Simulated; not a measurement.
# O8W2SnLi2, r2SCAN: a self-consistent calculation at fixed positions

Program: an electronic-structure code (development build), plane waves with its own PAW datasets. The cell is a known structure type with other elements put in, at an estimated volume. It was generated, and needn't be a real material.

## Input

Lengths are in Å, energies in eV and positions fractional. Keys for the starting density, mixing and convergence are left out.

```yaml
crystal:
  lattice:
    - [5.074236, 0.0, 0.0]
    - [2.28052, 5.131784, 0.0]
    - [0.420668, 1.986593, 5.662449]
  atoms:
    - { symbol: O, position: [0.2779, 0.2686, 0.089] }
    - { symbol: O, position: [0.7221, 0.7314, 0.911] }
    - { symbol: W, position: [0.2732, 0.9619, 0.3385] }
    - { symbol: W, position: [0.7268, 0.0381, 0.6615] }
    - { symbol: Sn, position: [0.5, 0.5, 0.0] }
    - { symbol: O, position: [0.8479, 0.2218, 0.3494] }
    - { symbol: O, position: [0.1521, 0.7782, 0.6506] }
    - { symbol: Li, position: [0.943, 0.573, 0.236] }
    - { symbol: Li, position: [0.057, 0.427, 0.764] }
    - { symbol: O, position: [0.2377, 0.7505, 0.181] }
    - { symbol: O, position: [0.7623, 0.2495, 0.819] }
    - { symbol: O, position: [0.664, 0.7878, 0.4381] }
    - { symbol: O, position: [0.336, 0.2122, 0.5619] }
kpoints:
  mp_grid: { grid: [4, 4, 3], shift: [0.0, 0.0, 0.0] }
magnetization:
  spin_polarized: false
scf:
  occupations: { method: fermi_dirac }
  lower_state_search: "off"
hamiltonian:
  pseudopotentials: { kind: paw }
  xc: r2scan
total_charge: 1
basis:
  ecutwfc: 500
```

## Result

- Free energy: -31808.8490 eV per cell, -2446.8345 eV per atom (its zero depends on the PAW datasets)
- Energy extrapolated to zero smearing: -31808.8021 eV per cell
- Valence electrons: 95
- k-points at the start of the run: 26
- Spin: not polarised

Electrons near each atom are the smooth valence density's integral over a sphere (radii in Å: O 0.95, W 1.40, Sn 1.40, Li 1.40). The spheres may overlap, only waves up to 11 Å⁻¹ are summed, and the values aren't ionic charges.

| Atom | Electrons |
|---|---|
| O 1 | 5.83 |
| O 2 | 5.83 |
| W 3 | 13.18 |
| W 4 | 13.18 |
| Sn 5 | 12.51 |
| O 6 | 5.75 |
| O 7 | 5.75 |
| Li 8 | 3.17 |
| Li 9 | 3.17 |
| O 10 | 5.81 |
| O 11 | 5.81 |
| O 12 | 5.73 |
| O 13 | 5.73 |

Long-wave Fourier components of the smooth valence density, as its integral over the cell times exp(-iG·r), in electrons:

| h k l | d, Å | Re | Im |
|---|---|---|---|
| 0 0 1 | 5.662 | -2.59 | 0.00 |
| 0 1 0 | 4.842 | 8.32 | 0.00 |
| 1 0 0 | 4.624 | -9.56 | 0.00 |
| 0 1 1 | 4.486 | -19.8 | 0.00 |
| 1 1 0 | 4.340 | 7.40 | 0.00 |
| 1 1 1 | 3.898 | -9.19 | 0.00 |
| 1 0 -1 | 3.720 | 10.0 | 0.00 |
| 1 0 1 | 3.458 | -23.5 | 0.00 |
| 0 1 -1 | 3.195 | -24.6 | 0.00 |
| 1 1 -1 | 3.120 | 21.0 | 0.00 |
| 0 1 2 | 2.898 | -11.6 | 0.00 |
| 0 0 2 | 2.831 | -0.17 | 0.00 |
| 1 -1 0 | 2.820 | 0.30 | 0.00 |
| 1 -1 -1 | 2.805 | 18.2 | 0.00 |

This state isn't known to be the ground state.
